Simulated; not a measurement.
# Sr8Ga8H8Si8, a composed functional: a self-consistent calculation at fixed positions

Program: an electronic-structure code (development build), plane waves with its own PAW datasets. The cell is strained, with displaced atoms. It was generated, and needn't be a real material.

## Input

Lengths are in Å, energies in eV and positions fractional. Keys for the starting density, mixing and convergence are left out.

```yaml
crystal:
  lattice:
    - [4.160221, -0.015329, -4.993749]
    - [-6.183689, 3.397279, -4.935214]
    - [2.091145, 10.302383, 0.042581]
  atoms:
    - { symbol: Sr, position: [0.00119, 0.000806, 0.999649] }
    - { symbol: Sr, position: [0.497876, 0.50004, 0.498162] }
    - { symbol: Sr, position: [0.246859, 0.753629, 0.747102] }
    - { symbol: Sr, position: [0.37178, 0.622936, 0.127681] }
    - { symbol: Sr, position: [0.749012, 0.249103, 0.249537] }
    - { symbol: Sr, position: [0.124581, 0.877251, 0.37131] }
    - { symbol: Sr, position: [0.874627, 0.124639, 0.624911] }
    - { symbol: Sr, position: [0.623501, 0.37822, 0.875066] }
    - { symbol: Ga, position: [0.574956, 0.873779, 0.484338] }
    - { symbol: Ga, position: [0.69856, 0.750533, 0.859477] }
    - { symbol: Ga, position: [0.077714, 0.375855, 0.98273] }
    - { symbol: Ga, position: [0.824328, 0.627364, 0.235472] }
    - { symbol: Ga, position: [0.198356, 0.252631, 0.358709] }
    - { symbol: Ga, position: [0.947463, 0.502498, 0.611302] }
    - { symbol: Ga, position: [0.32479, 0.125191, 0.737127] }
    - { symbol: Ga, position: [0.446614, 0.997274, 0.112714] }
    - { symbol: H, position: [0.475158, 0.620585, 0.903246] }
    - { symbol: H, position: [0.224516, 0.869758, 0.158084] }
    - { symbol: H, position: [0.980449, 0.116153, 0.403754] }
    - { symbol: H, position: [0.357803, 0.743917, 0.530188] }
    - { symbol: H, position: [0.730417, 0.371333, 0.650195] }
    - { symbol: H, position: [0.10407, 0.99223, 0.77831] }
    - { symbol: H, position: [0.850426, 0.246467, 0.027756] }
    - { symbol: H, position: [0.602109, 0.495196, 0.280226] }
    - { symbol: Si, position: [0.684468, 0.878708, 0.263364] }
    - { symbol: Si, position: [0.057762, 0.501112, 0.387991] }
    - { symbol: Si, position: [0.80619, 0.748392, 0.638552] }
    - { symbol: Si, position: [0.179188, 0.376132, 0.762907] }
    - { symbol: Si, position: [0.552769, 0.001233, 0.889329] }
    - { symbol: Si, position: [0.934952, 0.621402, 0.014303] }
    - { symbol: Si, position: [0.305667, 0.251323, 0.13699] }
    - { symbol: Si, position: [0.424564, 0.125696, 0.513035] }
kpoints:
  mp_grid: { grid: [3, 2, 2], shift: [0.0, 0.0, 0.0] }
magnetization:
  spin_polarized: false
scf:
  occupations: { method: gaussian, width: 0.0111 }
  lower_state_search: "off"
hamiltonian:
  pseudopotentials: { kind: paw }
  xc: { exchange: r2scan, correlation: pbe }
basis:
  ecutwfc: 500
```

## Result

- Free energy: -64013.6905 eV per cell, -2000.4278 eV per atom (its zero depends on the PAW datasets)
- Energy extrapolated to zero smearing: -64013.6905 eV per cell
- Valence electrons: 224
- k-points at the start of the run: 8
- Spin: not polarised

Electrons near each atom are the smooth valence density's integral over a sphere (radii in Å: Sr 1.40, Ga 1.40, H 0.66, Si 1.40). The spheres may overlap, only waves up to 11 Å⁻¹ are summed, and the values aren't ionic charges.

| Atom | Electrons |
|---|---|
| Sr 1 | 8.09 |
| Sr 2 | 8.09 |
| Sr 3 | 8.09 |
| Sr 4 | 8.09 |
| Sr 5 | 8.08 |
| Sr 6 | 8.10 |
| Sr 7 | 8.08 |
| Sr 8 | 8.09 |
| Ga 9 | 12.37 |
| Ga 10 | 12.34 |
| Ga 11 | 12.39 |
| Ga 12 | 12.35 |
| Ga 13 | 12.38 |
| Ga 14 | 12.39 |
| Ga 15 | 12.37 |
| Ga 16 | 12.37 |
| H 17 | 0.71 |
| H 18 | 0.72 |
| H 19 | 0.71 |
| H 20 | 0.71 |
| H 21 | 0.71 |
| H 22 | 0.71 |
| H 23 | 0.71 |
| H 24 | 0.71 |
| Si 25 | 3.52 |
| Si 26 | 3.50 |
| Si 27 | 3.52 |
| Si 28 | 3.52 |
| Si 29 | 3.50 |
| Si 30 | 3.49 |
| Si 31 | 3.50 |
| Si 32 | 3.49 |

Long-wave Fourier components of the smooth valence density, as its integral over the cell times exp(-iG·r), in electrons:

| h k l | d, Å | Re | Im |
|---|---|---|---|
| 0 0 1 | 10.114 | -0.02 | -0.37 |
| 0 1 0 | 8.344 | -0.11 | 0.49 |
| 0 1 1 | 7.390 | 0.20 | -0.70 |
| 1 0 0 | 6.443 | 0.25 | -0.78 |
| 1 0 1 | 5.787 | -0.19 | -0.41 |
| 0 1 -1 | 5.777 | -0.08 | -0.17 |
| 1 -1 0 | 5.232 | 0.66 | -0.12 |
| 1 0 -1 | 5.138 | 0.46 | -0.88 |
| 0 0 2 | 5.057 | -1.46 | 0.48 |
| 1 1 1 | 4.981 | 0.27 | -0.39 |
| 1 1 0 | 4.977 | -41.4 | -24.2 |
| 0 1 2 | 4.890 | 0.06 | -0.59 |
| 1 -1 -1 | 4.741 | -0.53 | -0.12 |
| 1 -1 1 | 4.558 | 0.54 | -0.25 |

This state isn't known to be the ground state.
